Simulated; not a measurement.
# Ga2Se7P, PBE: a self-consistent calculation at fixed positions

Program: an electronic-structure code (development build), plane waves with its own PAW datasets. The cell is a crystal's, with a point defect. It was generated, and needn't be a real material.

## Input

Lengths are in Å, energies in eV and positions fractional. Keys for the starting density, mixing and convergence are left out.

```yaml
crystal:
  lattice:
    - [4.866613, 2.790272, 2.686776]
    - [-4.980817, 2.830325, 2.846444]
    - [-0.022415, -5.444666, 2.588544]
  atoms:
    - { symbol: Ga, position: [0.959603, 0.581272, 0.590464] }
    - { symbol: Ga, position: [0.600134, 0.980702, 0.604249] }
    - { symbol: Se, position: [0.292435, 0.299814, 0.975503] }
    - { symbol: Se, position: [0.978677, 0.292465, 0.314936] }
    - { symbol: Se, position: [0.303423, 0.991476, 0.333134] }
    - { symbol: Se, position: [0.901293, 0.901828, 0.88025] }
    - { symbol: Se, position: [0.359355, 0.704847, 0.742228] }
    - { symbol: Se, position: [0.694848, 0.376048, 0.711248] }
    - { symbol: Se, position: [0.721937, 0.696727, 0.34248] }
    - { symbol: P, position: [0.112811, 0.090453, 0.128563] }
kpoints:
  mp_grid: { grid: [3, 3, 3], shift: [0.0, 0.5, 0.0] }
magnetization:
  spin_polarized: false
scf:
  occupations: { method: fermi_dirac }
  lower_state_search: "off"
hamiltonian:
  pseudopotentials: { kind: paw }
  xc: pbe
basis:
  ecutwfc: 420
```

## Result

- Free energy: -46596.0015 eV per cell, -4659.6001 eV per atom (its zero depends on the PAW datasets)
- Energy extrapolated to zero smearing: -46595.8693 eV per cell
- Valence electrons: 143
- k-points at the start of the run: 14
- Spin: not polarised

Electrons near each atom are the smooth valence density's integral over a sphere (radii in Å: Ga 1.40, Se 1.40, P 1.39). The spheres may overlap, only waves up to 11 Å⁻¹ are summed, and the values aren't ionic charges.

| Atom | Electrons |
|---|---|
| Ga 1 | 12.78 |
| Ga 2 | 12.45 |
| Se 3 | 15.14 |
| Se 4 | 15.49 |
| Se 5 | 15.78 |
| Se 6 | 15.84 |
| Se 7 | 15.01 |
| Se 8 | 15.11 |
| Se 9 | 15.06 |
| P 10 | 7.85 |

Long-wave Fourier components of the smooth valence density, as its integral over the cell times exp(-iG·r), in electrons:

| h k l | d, Å | Re | Im |
|---|---|---|---|
| 0 1 0 | 6.015 | 3.41 | 3.83 |
| 1 0 0 | 5.827 | 5.52 | 6.58 |
| 0 0 1 | 5.664 | -16.4 | 13.0 |
| 1 -1 0 | 4.922 | 4.05 | -3.25 |
| 0 1 -1 | 4.816 | 17.6 | -2.83 |
| 1 0 -1 | 4.786 | 14.5 | -6.22 |
| 1 -1 -1 | 3.748 | 34.9 | 18.8 |
| 1 1 -1 | 3.742 | 44.8 | -2.68 |
| 1 1 0 | 3.704 | -17.1 | -16.8 |
| 1 -1 1 | 3.682 | 32.2 | -8.24 |
| 0 1 1 | 3.664 | -7.12 | -22.8 |
| 1 0 1 | 3.590 | -5.78 | -30.0 |
| 1 -2 0 | 3.038 | 5.76 | 1.18 |
| 0 2 -1 | 3.010 | -2.44 | 10.3 |

This state isn't known to be the ground state.
